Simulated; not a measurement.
# H6Er2O6, PBE: a self-consistent calculation at fixed positions

Program: an electronic-structure code (development build), plane waves with its own PAW datasets. The cell is strained, with displaced atoms. It was generated, and needn't be a real material.

## Input

Lengths are in Å, energies in eV and positions fractional. Keys for the starting density, mixing and convergence are left out.

```yaml
crystal:
  lattice:
    - [6.379148, -0.002217, 0.013664]
    - [-3.191494, 5.543702, -0.000196]
    - [0.007719, 0.004329, 3.605906]
  atoms:
    - { symbol: H, position: [0.245344, 0.160514, 0.276061] }
    - { symbol: H, position: [0.112966, 0.228454, 0.716824] }
    - { symbol: H, position: [0.872441, 0.106355, 0.227557] }
    - { symbol: H, position: [0.782557, 0.864647, 0.734057] }
    - { symbol: H, position: [0.929235, 0.787552, 0.259274] }
    - { symbol: H, position: [0.137222, 0.911565, 0.744419] }
    - { symbol: Er, position: [0.349576, 0.67334, 0.263042] }
    - { symbol: Er, position: [0.657953, 0.309722, 0.747163] }
    - { symbol: O, position: [0.418622, 0.321017, 0.215243] }
    - { symbol: O, position: [0.086108, 0.37993, 0.715722] }
    - { symbol: O, position: [0.701152, 0.099688, 0.262827] }
    - { symbol: O, position: [0.628372, 0.698758, 0.756607] }
    - { symbol: O, position: [0.903121, 0.592781, 0.224448] }
    - { symbol: O, position: [0.292003, 0.913283, 0.753964] }
kpoints:
  mp_grid: { grid: [3, 3, 5], shift: [0.5, 0.0, 0.0] }
magnetization:
  spin_polarized: false
scf:
  occupations: { method: fermi_dirac }
  lower_state_search: "off"
hamiltonian:
  pseudopotentials: { kind: paw }
  xc: pbe
basis:
  ecutwfc: 420
```

## Result

- Free energy: -27678.7272 eV per cell, -1977.0519 eV per atom (its zero depends on the PAW datasets)
- Energy extrapolated to zero smearing: -27678.0910 eV per cell
- Valence electrons: 86
- k-points at the start of the run: 23
- Spin: not polarised

Electrons near each atom are the smooth valence density's integral over a sphere (radii in Å: H 0.66, Er 1.40, O 0.95). The spheres may overlap, only waves up to 11 Å⁻¹ are summed, and the values aren't ionic charges.

| Atom | Electrons |
|---|---|
| H 1 | 0.81 |
| H 2 | 0.86 |
| H 3 | 0.82 |
| H 4 | 0.92 |
| H 5 | 0.68 |
| H 6 | 1.02 |
| Er 7 | 19.76 |
| Er 8 | 19.87 |
| O 9 | 5.72 |
| O 10 | 5.71 |
| O 11 | 5.75 |
| O 12 | 5.75 |
| O 13 | 5.61 |
| O 14 | 5.80 |

Long-wave Fourier components of the smooth valence density, as its integral over the cell times exp(-iG·r), in electrons:

| h k l | d, Å | Re | Im |
|---|---|---|---|
| 0 1 0 | 5.543 | -16.9 | -1.84 |
| 1 -1 0 | 5.531 | -19.3 | 0.20 |
| 1 0 0 | 5.527 | -21.4 | 1.86 |
| 0 0 1 | 3.606 | -1.12 | 0.15 |
| 1 -2 0 | 3.198 | 18.3 | -4.44 |
| 1 1 0 | 3.196 | 20.3 | 0.36 |
| 2 -1 0 | 3.190 | 19.0 | -1.35 |
| 1 0 1 | 3.027 | -15.9 | 2.58 |
| 0 1 1 | 3.026 | 18.2 | 2.53 |
| 1 -1 1 | 3.024 | 19.2 | -3.77 |
| 0 1 -1 | 3.019 | -18.1 | -2.77 |
| 1 -1 -1 | 3.017 | -15.8 | -2.63 |
| 1 0 -1 | 3.013 | 15.1 | -0.60 |
| 0 2 0 | 2.771 | -19.8 | -0.97 |

This state isn't known to be the ground state.
